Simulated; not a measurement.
# O4Sb2Sm2, a composed functional +U: a self-consistent calculation at fixed positions

Program: an electronic-structure code (development build), plane waves with its own PAW datasets. The cell is a known structure type with other elements put in, at an estimated volume. It was generated, and needn't be a real material.

## Input

Lengths are in Å, energies in eV and positions fractional. Keys for the starting density, mixing and convergence are left out.

```yaml
crystal:
  lattice:
    - [1.695586, 2.936839, 0.0]
    - [-1.695586, 2.936839, 0.0]
    - [0.0, 0.0, 12.761271]
  atoms:
    - { symbol: O, position: [0.3333, 0.3334, 0.43] }
    - { symbol: O, position: [0.6666, 0.6667, 0.93] }
    - { symbol: O, position: [0.3333, 0.3334, 0.07] }
    - { symbol: O, position: [0.6667, 0.6667, 0.57] }
    - { symbol: Sb, position: [0.6667, 0.6666, 0.25] }
    - { symbol: Sb, position: [0.3334, 0.3333, 0.75] }
    - { symbol: Sm, position: [0.0, 0.0, 0.5] }
    - { symbol: Sm, position: [0.0, 0.0, 0.0] }
kpoints:
  mp_grid: { grid: [6, 6, 2], shift: [0.0, 0.0, 0.5] }
magnetization:
  spin_polarized: false
scf:
  occupations: { method: cold, width: 0.1939 }
hamiltonian:
  pseudopotentials: { kind: paw }
  xc: { exchange: b88, correlation: lda }
  hubbard:
    projectors: all-electron-ortho-atomic
    sites: [{ species: Sm, l: f, u_eff: 2.74 }]
basis:
  ecutwfc: 420
```

## Result

- Free energy: -32110.1379 eV per cell, -4013.7672 eV per atom (its zero depends on the PAW datasets)
- Energy extrapolated to zero smearing: -32110.1335 eV per cell
- Valence electrons: 86
- k-points at the start of the run: 36
- Spin: not polarised

Electrons near each atom are the smooth valence density's integral over a sphere (radii in Å: O 0.95, Sb 1.40, Sm 1.40). The spheres may overlap, only waves up to 11 Å⁻¹ are summed, and the values aren't ionic charges.

| Atom | Electrons |
|---|---|
| O 1 | 5.78 |
| O 2 | 5.78 |
| O 3 | 5.78 |
| O 4 | 5.78 |
| Sb 5 | 12.88 |
| Sb 6 | 12.88 |
| Sm 7 | 14.31 |
| Sm 8 | 14.31 |

Eigenvalues of the Hubbard occupation matrices (for one spin):

- Sm 7 4f: 0.02 0.03 0.04 0.05 0.54 0.97 0.99
- Sm 8 4f: 0.02 0.03 0.04 0.05 0.54 0.97 0.99

Long-wave Fourier components of the smooth valence density, as its integral over the cell times exp(-iG·r), in electrons:

| h k l | d, Å | Re | Im |
|---|---|---|---|
| 0 0 2 | 6.381 | 15.7 | 0.00 |
| 0 0 4 | 3.190 | 33.8 | 0.00 |
| 0 1 0 | 2.937 | -0.59 | 0.00 |
| 1 0 0 | 2.937 | -0.59 | 0.00 |
| 1 1 0 | 2.937 | -0.59 | 0.00 |
| 1 0 1 | 2.862 | 8.10 | -0.01 |
| 1 0 -1 | 2.862 | -8.07 | 0.00 |
| 0 1 1 | 2.862 | 8.09 | 0.01 |
| 0 1 -1 | 2.862 | -8.09 | -0.01 |
| 1 1 1 | 2.862 | -8.10 | 0.00 |
| 1 1 -1 | 2.862 | 8.07 | 0.00 |
| 0 1 2 | 2.668 | 18.0 | 0.00 |
| 0 1 -2 | 2.668 | 18.0 | 0.00 |
| 1 0 2 | 2.668 | 18.0 | -0.01 |

This state isn't known to be the ground state.
